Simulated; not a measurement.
# Pb2Ho2Cl2, a composed functional +U: a self-consistent calculation at fixed positions

Program: an electronic-structure code (development build), plane waves with its own PAW datasets. The cell is a known structure type with other elements put in, at an estimated volume. It was generated, and needn't be a real material.

## Input

Lengths are in Å, energies in eV and positions fractional. Keys for the starting density, mixing and convergence are left out.

```yaml
crystal:
  lattice:
    - [4.36195482, 0.0, 0.0]
    - [0.0, 4.36195482, 0.0]
    - [0.0, 0.0, 7.67649672]
  atoms:
    - { symbol: Pb, position: [0.25, 0.25, 0.2055] }
    - { symbol: Pb, position: [0.75, 0.75, 0.7945] }
    - { symbol: Ho, position: [0.75, 0.25, 0.0] }
    - { symbol: Ho, position: [0.25, 0.75, 0.0] }
    - { symbol: Cl, position: [0.25, 0.25, 0.6485] }
    - { symbol: Cl, position: [0.75, 0.75, 0.3515] }
kpoints:
  mp_grid: { grid: [4, 4, 3], shift: [0.5, 0.5, 0.5] }
magnetization:
  spin_polarized: false
scf:
  occupations: { method: fermi_dirac }
hamiltonian:
  pseudopotentials: { kind: paw }
  xc: { exchange: rpbe, correlation: lyp }
  hubbard: { projectors: atomic, sites: [{ species: Ho, l: f, u_eff: 3.95 }] }
basis:
  ecutwfc: 420
```

## Result

- Free energy: -48610.8923 eV per cell, -8101.8154 eV per atom (its zero depends on the PAW datasets)
- Energy extrapolated to zero smearing: -48610.7511 eV per cell
- Valence electrons: 84
- k-points at the start of the run: 24 (the crystal's symmetry wasn't imposed)
- Spin: not polarised

Electrons near each atom are the smooth valence density's integral over a sphere (radii in Å: Pb 1.40, Ho 1.40, Cl 1.28). The spheres may overlap, only waves up to 11 Å⁻¹ are summed, and the values aren't ionic charges.

| Atom | Electrons |
|---|---|
| Pb 1 | 12.37 |
| Pb 2 | 12.37 |
| Ho 3 | 19.53 |
| Ho 4 | 19.53 |
| Cl 5 | 6.14 |
| Cl 6 | 6.14 |

Eigenvalues of the Hubbard occupation matrices (for one spin):

- Ho 3 4f: 0.02 0.42 0.98 0.99 0.99 1.00 1.00
- Ho 4 4f: 0.02 0.42 0.98 0.99 0.99 1.00 1.00

Long-wave Fourier components of the smooth valence density, as its integral over the cell times exp(-iG·r), in electrons:

| h k l | d, Å | Re | Im |
|---|---|---|---|
| 0 0 1 | 7.676 | 37.9 | 0.00 |
| 0 0 2 | 3.838 | 13.3 | 0.00 |
| 0 1 1 | 3.792 | -10.3 | 0.00 |
| 0 1 -1 | 3.792 | 10.3 | 0.00 |
| 1 0 1 | 3.792 | -10.3 | 0.00 |
| 1 0 -1 | 3.792 | 10.3 | 0.00 |
| 1 1 0 | 3.084 | 4.96 | 0.00 |
| 1 -1 0 | 3.084 | -4.96 | 0.00 |
| 0 1 2 | 2.881 | -14.1 | 0.00 |
| 0 1 -2 | 2.881 | 14.1 | 0.00 |
| 1 0 2 | 2.881 | -14.1 | 0.00 |
| 1 0 -2 | 2.881 | 14.1 | 0.00 |
| 1 1 1 | 2.862 | 26.2 | 0.00 |
| 1 1 -1 | 2.862 | 26.2 | 0.00 |

This state isn't known to be the ground state.
